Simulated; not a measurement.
# TmB2Co3, PBE: a self-consistent calculation at fixed positions

Program: an electronic-structure code (development build), plane waves with its own PAW datasets. The cell is strained, with displaced atoms. It was generated, and needn't be a real material.

## Input

Lengths are in Å, energies in eV and positions fractional. Keys for the starting density, mixing and convergence are left out.

```yaml
crystal:
  lattice:
    - [2.418476, 4.276471, 0.098054]
    - [-2.467888, 4.304999, 0.044391]
    - [0.03246, 0.049746, 3.00258]
  atoms:
    - { symbol: Tm, position: [0.979975, 0.993412, 0.966193] }
    - { symbol: B, position: [0.326481, 0.313429, 0.002639] }
    - { symbol: B, position: [0.691864, 0.696195, 0.951362] }
    - { symbol: Co, position: [0.530166, 0.484109, 0.483117] }
    - { symbol: Co, position: [0.476646, 0.062604, 0.430336] }
    - { symbol: Co, position: [0.001878, 0.480296, 0.467967] }
kpoints:
  mp_grid: { grid: [4, 4, 6], shift: [0.5, 0.5, 0.5] }
magnetization:
  spin_polarized: false
scf:
  occupations: { method: fermi_dirac }
  lower_state_search: "off"
hamiltonian:
  pseudopotentials: { kind: paw }
  xc: pbe
basis:
  ecutwfc: 420
```

## Result

- Free energy: -28602.2659 eV per cell, -4767.0443 eV per atom (its zero depends on the PAW datasets)
- Energy extrapolated to zero smearing: -28602.0291 eV per cell
- Valence electrons: 80
- k-points at the start of the run: 48
- Spin: not polarised

Electrons near each atom are the smooth valence density's integral over a sphere (radii in Å: Tm 1.40, B 1.15, Co 1.39). The spheres may overlap, only waves up to 11 Å⁻¹ are summed, and the values aren't ionic charges.

| Atom | Electrons |
|---|---|
| Tm 1 | 21.16 |
| B 2 | 3.66 |
| B 3 | 2.99 |
| Co 4 | 17.24 |
| Co 5 | 17.94 |
| Co 6 | 17.71 |

Long-wave Fourier components of the smooth valence density, as the integral over the cell of the density times exp(-iG·r), in electrons:

| h k l | d, Å | Re | Im |
|---|---|---|---|
| 1 1 0 | 4.289 | 1.45 | 4.02 |
| 0 1 0 | 4.267 | 1.70 | -8.05 |
| 1 0 0 | 4.223 | 2.69 | 2.87 |
| 0 0 1 | 3.001 | -18.2 | -5.55 |
| 1 1 1 | 2.498 | 22.5 | 10.7 |
| 1 0 1 | 2.488 | 21.6 | 7.71 |
| 1 2 0 | 2.481 | 5.92 | 12.0 |
| 0 1 -1 | 2.458 | 28.2 | 5.10 |
| 2 1 0 | 2.455 | 4.08 | 4.59 |
| 0 1 1 | 2.451 | 22.8 | 8.70 |
| 1 -1 0 | 2.443 | 5.54 | -6.41 |
| 1 1 -1 | 2.421 | 20.9 | -6.16 |
| 1 0 -1 | 2.406 | 23.5 | -5.21 |
| 2 2 0 | 2.144 | 40.3 | -0.43 |

This state isn't known to be the ground state. Spin polarisation was switched off, and a magnetic state may lie much lower.
